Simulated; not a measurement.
# Sn2Au2Mg, a composed functional: a self-consistent calculation at fixed positions

Program: an electronic-structure code (development build), plane waves with its own PAW datasets. The cell is a crystal's, with a point defect. It was generated, and needn't be a real material.

## Input

Lengths are in Å, energies in eV and positions fractional. Keys for the starting density, mixing and convergence are left out.

```yaml
crystal:
  lattice:
    - [-3.214924, 0.038464, 3.212442]
    - [3.334731, -0.035053, 3.332248]
    - [-0.073517, 6.604123, 0.003411]
  atoms:
    - { symbol: Sn, position: [0.993289, 0.982461, 0.982443] }
    - { symbol: Sn, position: [0.534512, 0.534195, 0.492188] }
    - { symbol: Au, position: [0.976663, 0.477808, 0.273046] }
    - { symbol: Au, position: [0.464021, 0.978833, 0.756517] }
    - { symbol: Mg, position: [0.494604, 0.49816, 0.994113] }
kpoints:
  mp_grid: { grid: [3, 2, 2], shift: [0, 0, 0] }
magnetization:
  spin_polarized: false
scf:
  occupations: { method: methfessel_paxton, width: 0.1173 }
hamiltonian:
  pseudopotentials: { kind: paw }
  xc:
    exchange: pbe
    correlation: pbe
    exx: { coeff: 0.356, omega: 0.192 }
basis:
  ecutwfc: 420
```

## Result

The hybrid ran on the mesh above. Its free energy and density were then corrected to a 4×4×3 mesh, by adding the change that a PBE run showed between the two meshes.

- Free energy: -40291.2939 eV per cell, -8058.2588 eV per atom (its zero depends on the PAW datasets)
- Valence electrons: 76
- k-points at the start of the run: 8
- Spin: not polarised

Electrons near each atom are the smooth valence density's integral over a sphere (radii in Å: Sn 1.40, Au 1.40, Mg 1.40). The spheres may overlap, only waves up to 11 Å⁻¹ are summed, and the values aren't ionic charges.

| Atom | Electrons |
|---|---|
| Sn 1 | 12.15 |
| Sn 2 | 12.21 |
| Au 3 | 17.92 |
| Au 4 | 17.95 |
| Mg 5 | 8.82 |

Long-wave Fourier components of the smooth valence density, as its integral over the cell times exp(-iG·r), in electrons:

| h k l | d, Å | Re | Im |
|---|---|---|---|
| 0 0 1 | 6.603 | 7.13 | 1.24 |
| 0 1 0 | 4.714 | -8.07 | 3.31 |
| 1 0 0 | 4.544 | -7.72 | 1.28 |
| 0 1 -1 | 3.864 | 17.8 | -29.7 |
| 0 1 1 | 3.810 | 9.97 | 28.0 |
| 1 0 1 | 3.773 | 13.8 | -28.2 |
| 1 0 -1 | 3.715 | 3.26 | 23.3 |
| 0 0 2 | 3.301 | -0.22 | 8.01 |
| 1 -1 0 | 3.273 | -0.48 | -1.74 |
| 1 1 0 | 3.271 | -0.09 | -10.0 |
| 1 -1 1 | 2.959 | 9.01 | 0.28 |
| 1 1 1 | 2.933 | 9.16 | 6.09 |
| 1 1 -1 | 2.929 | 8.04 | 4.24 |
| 1 -1 -1 | 2.906 | 7.09 | -1.11 |

This state isn't known to be the ground state.
